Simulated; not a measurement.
# Ge2O8Cd2Li4, PBE: a self-consistent calculation at fixed positions

Program: an electronic-structure code (development build), plane waves with its own PAW datasets. The cell matches entry 1530192 of the Crystallography Open Database, at 1.000 times its volume per atom.

## Input

Lengths are in Å, energies in eV and positions fractional. Keys for the starting density, mixing and convergence are left out.

```yaml
crystal:
  lattice:
    - [6.639831, 0.0, 0.0]
    - [0.0, 5.469861, 0.0]
    - [0.0, 0.0, 5.12987]
  atoms:
    - { symbol: Ge, position: [0.5, 0.187, 0.001] }
    - { symbol: Ge, position: [0.0, 0.813, 0.501] }
    - { symbol: O, position: [0.5, 0.194, 0.38] }
    - { symbol: O, position: [0.0, 0.806, 0.88] }
    - { symbol: O, position: [0.286, 0.34, 0.893] }
    - { symbol: O, position: [0.214, 0.66, 0.393] }
    - { symbol: O, position: [0.714, 0.34, 0.893] }
    - { symbol: O, position: [0.786, 0.66, 0.393] }
    - { symbol: Cd, position: [0.0, 0.179, 0.0] }
    - { symbol: Cd, position: [0.5, 0.821, 0.5] }
    - { symbol: Li, position: [0.259, 0.333, 0.51] }
    - { symbol: Li, position: [0.241, 0.667, 0.01] }
    - { symbol: Li, position: [0.741, 0.333, 0.51] }
    - { symbol: Li, position: [0.759, 0.667, 0.01] }
    - { symbol: O, position: [0.0, 0.16, 0.441] }
    - { symbol: O, position: [0.5, 0.84, 0.941] }
kpoints:
  mp_grid: { grid: [3, 4, 4], shift: [0.5, 0.5, 0.5] }
magnetization:
  spin_polarized: false
scf:
  occupations: { method: fermi_dirac }
  lower_state_search: "off"
hamiltonian:
  pseudopotentials: { kind: paw }
  xc: pbe
basis:
  ecutwfc: 420
```

## Result

- Free energy: -30464.5802 eV per cell, -1904.0363 eV per atom (its zero depends on the PAW datasets)
- Energy extrapolated to zero smearing: -30464.5802 eV per cell
- Valence electrons: 128
- k-points at the start of the run: 8
- Spin: not polarised

Electrons near each atom are the smooth valence density's integral over a sphere (radii in Å: Ge 1.40, O 0.95, Cd 1.40, Li 1.40). The spheres may overlap, only waves up to 11 Å⁻¹ are summed, and the values aren't ionic charges.

| Atom | Electrons |
|---|---|
| Ge 1 | 14.35 |
| Ge 2 | 14.35 |
| O 3 | 5.69 |
| O 4 | 5.69 |
| O 5 | 5.76 |
| O 6 | 5.76 |
| O 7 | 5.76 |
| O 8 | 5.76 |
| Cd 9 | 18.84 |
| Cd 10 | 18.84 |
| Li 11 | 3.84 |
| Li 12 | 3.84 |
| Li 13 | 3.84 |
| Li 14 | 3.84 |
| O 15 | 5.63 |
| O 16 | 5.63 |

Long-wave Fourier components of the smooth valence density, as its integral over the cell times exp(-iG·r), in electrons:

| h k l | d, Å | Re | Im |
|---|---|---|---|
| 0 1 0 | 5.470 | 17.2 | 0.00 |
| 1 1 0 | 4.222 | 0.00 | -2.99 |
| 1 -1 0 | 4.222 | 0.00 | 2.99 |
| 1 0 1 | 4.059 | 4.41 | 0.58 |
| 1 0 -1 | 4.059 | 4.41 | -0.58 |
| 0 1 1 | 3.742 | 1.33 | -37.9 |
| 0 1 -1 | 3.742 | -1.33 | -37.9 |
| 2 0 0 | 3.320 | 42.4 | 0.00 |
| 1 1 1 | 3.260 | 3.80 | 1.95 |
| 1 1 -1 | 3.260 | 3.80 | -1.95 |
| 1 -1 1 | 3.260 | 3.80 | 1.95 |
| 1 -1 -1 | 3.260 | 3.80 | -1.95 |
| 2 1 0 | 2.838 | 38.1 | 0.00 |
| 2 -1 0 | 2.838 | 38.1 | 0.00 |

This state isn't known to be the ground state.
